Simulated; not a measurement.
# Au2In4, a composed functional: a self-consistent calculation at fixed positions

Program: an electronic-structure code (development build), plane waves with its own PAW datasets. The cell is strained, with displaced atoms. It was generated, and needn't be a real material.

## Input

Lengths are in Å, energies in eV and positions fractional. Keys for the starting density, mixing and convergence are left out.

```yaml
crystal:
  lattice:
    - [-3.146647, 6.382651, 3.23709]
    - [3.147882, 0.033027, 3.172271]
    - [3.156143, 3.18369, 0.024766]
  atoms:
    - { symbol: Au, position: [0.999785, 0.968492, 0.000441] }
    - { symbol: Au, position: [0.512525, 0.484706, 0.021403] }
    - { symbol: In, position: [0.14235, 0.353329, 0.269441] }
    - { symbol: In, position: [0.626936, 0.868964, 0.224393] }
    - { symbol: In, position: [0.372494, 0.100534, 0.752426] }
    - { symbol: In, position: [0.887085, 0.625689, 0.746194] }
kpoints:
  mp_grid: { grid: [3, 5, 5], shift: [0.0, 0.5, 0.0] }
magnetization:
  spin_polarized: false
scf:
  occupations: { method: fermi_dirac }
  lower_state_search: "off"
hamiltonian:
  pseudopotentials: { kind: paw }
  xc: { exchange: r2scan, correlation: pbe }
basis:
  ecutwfc: 500
```

## Result

- Free energy: -48770.5127 eV per cell, -8128.4188 eV per atom (its zero depends on the PAW datasets)
- Energy extrapolated to zero smearing: -48770.4844 eV per cell
- Valence electrons: 90
- k-points at the start of the run: 38
- Spin: not polarised

Electrons near each atom are the smooth valence density's integral over a sphere (radii in Å: Au 1.40, In 1.40). The spheres may overlap, only waves up to 11 Å⁻¹ are summed, and the values aren't ionic charges.

| Atom | Electrons |
|---|---|
| Au 1 | 18.16 |
| Au 2 | 18.17 |
| In 3 | 11.57 |
| In 4 | 11.59 |
| In 5 | 11.56 |
| In 6 | 11.58 |

Long-wave Fourier components of the smooth valence density, as its integral over the cell times exp(-iG·r), in electrons:

| h k l | d, Å | Re | Im |
|---|---|---|---|
| 1 0 0 | 7.361 | -0.06 | -0.12 |
| 1 0 1 | 3.816 | -1.64 | 5.77 |
| 0 1 1 | 3.813 | -0.03 | 5.26 |
| 0 1 0 | 3.806 | 1.39 | 1.91 |
| 1 1 1 | 3.681 | 27.0 | 0.99 |
| 2 0 0 | 3.680 | 26.1 | -2.00 |
| 0 0 1 | 3.644 | 27.3 | -1.70 |
| 1 -1 0 | 3.631 | 27.3 | -5.18 |
| 2 0 1 | 3.179 | -7.00 | -1.10 |
| 1 1 0 | 3.176 | -7.17 | 1.54 |
| 1 -1 -1 | 3.152 | -6.94 | 1.48 |
| 2 1 1 | 2.940 | 0.40 | 0.92 |
| 1 0 -1 | 2.900 | -1.59 | -0.24 |
| 2 -1 0 | 2.892 | 1.17 | -1.27 |

This state isn't known to be the ground state.
